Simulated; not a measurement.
# Ti3NiSr, a composed functional: a self-consistent calculation at fixed positions

Program: an electronic-structure code (development build), plane waves with its own PAW datasets. The cell is a known structure type with other elements put in, at an estimated volume. It was generated, and needn't be a real material.

## Input

Lengths are in Å, energies in eV and positions fractional. Keys for the starting density, mixing and convergence are left out.

```yaml
crystal:
  lattice:
    - [0.0, 4.233183, 0.0]
    - [4.233183, 0.0, 0.0]
    - [2.116591, 2.116591, -4.858336]
  atoms:
    - { symbol: Ti, position: [0.75, 0.25, 0.5], spin: 1.0 }
    - { symbol: Ti, position: [0.25, 0.75, 0.5], spin: -1.0 }
    - { symbol: Ti, position: [0.429, 0.429, 0.142], spin: 1.0 }
    - { symbol: Ni, position: [0.659, 0.659, 0.682], spin: -2.0 }
    - { symbol: Sr, position: [0.0, 0.0, 0.0] }
kpoints:
  mp_grid: { grid: [5, 5, 4], shift: [0, 0, 0] }
magnetization:
  spin_polarized: true
scf:
  occupations: { method: fermi_dirac, width: 0.0741 }
hamiltonian:
  pseudopotentials: { kind: paw }
  xc:
    exchange: pbe
    correlation: pbe
    exx: { coeff: 0.337, omega: 0.145 }
basis:
  ecutwfc: 420
```

## Result

- Free energy: -16878.2491 eV per cell, -3375.6498 eV per atom (its zero depends on the PAW datasets)
- Energy extrapolated to zero smearing: -16878.2398 eV per cell
- Valence electrons: 64
- k-points at the start of the run: 51
- Spin: collinear
- Total spin moment of the cell: about 0.8 μB

Electrons near each atom are the smooth valence density's integral over a sphere (radii in Å: Ti 1.40, Ni 1.38, Sr 1.40). The spheres may overlap, only waves up to 11 Å⁻¹ are summed, and the values aren't ionic charges. The spin moments are the program's own, from other spheres that don't overlap.

| Atom | Electrons | Spin moment, μB |
|---|---|---|
| Ti 1 | 11.10 | 0.92 |
| Ti 2 | 11.12 | -0.99 |
| Ti 3 | 11.06 | 0.50 |
| Ni 4 | 18.46 | 0.15 |
| Sr 5 | 8.27 | 0.02 |

Long-wave Fourier components of the smooth valence density, as its integral over the cell times exp(-iG·r), in electrons:

| h k l | d, Å | Re | Im |
|---|---|---|---|
| 0 0 1 | 4.858 | -12.9 | 7.12 |
| 0 1 0 | 3.881 | -9.95 | 9.04 |
| 0 1 1 | 3.881 | -9.95 | -9.04 |
| 1 0 0 | 3.881 | -10.0 | 9.00 |
| 1 0 1 | 3.881 | -10.0 | -9.00 |
| 1 1 1 | 2.993 | 11.1 | 0.00 |
| 1 -1 0 | 2.993 | 11.1 | 0.00 |
| 0 1 2 | 2.572 | 14.8 | 4.30 |
| 0 1 -1 | 2.572 | 14.8 | -4.30 |
| 1 0 2 | 2.572 | 14.8 | 4.29 |
| 1 0 -1 | 2.572 | 14.8 | -4.29 |
| 1 1 0 | 2.548 | 14.9 | -6.48 |
| 1 -1 1 | 2.548 | 14.9 | 6.48 |
| 1 -1 -1 | 2.548 | 14.9 | -6.48 |

This state isn't known to be the ground state.
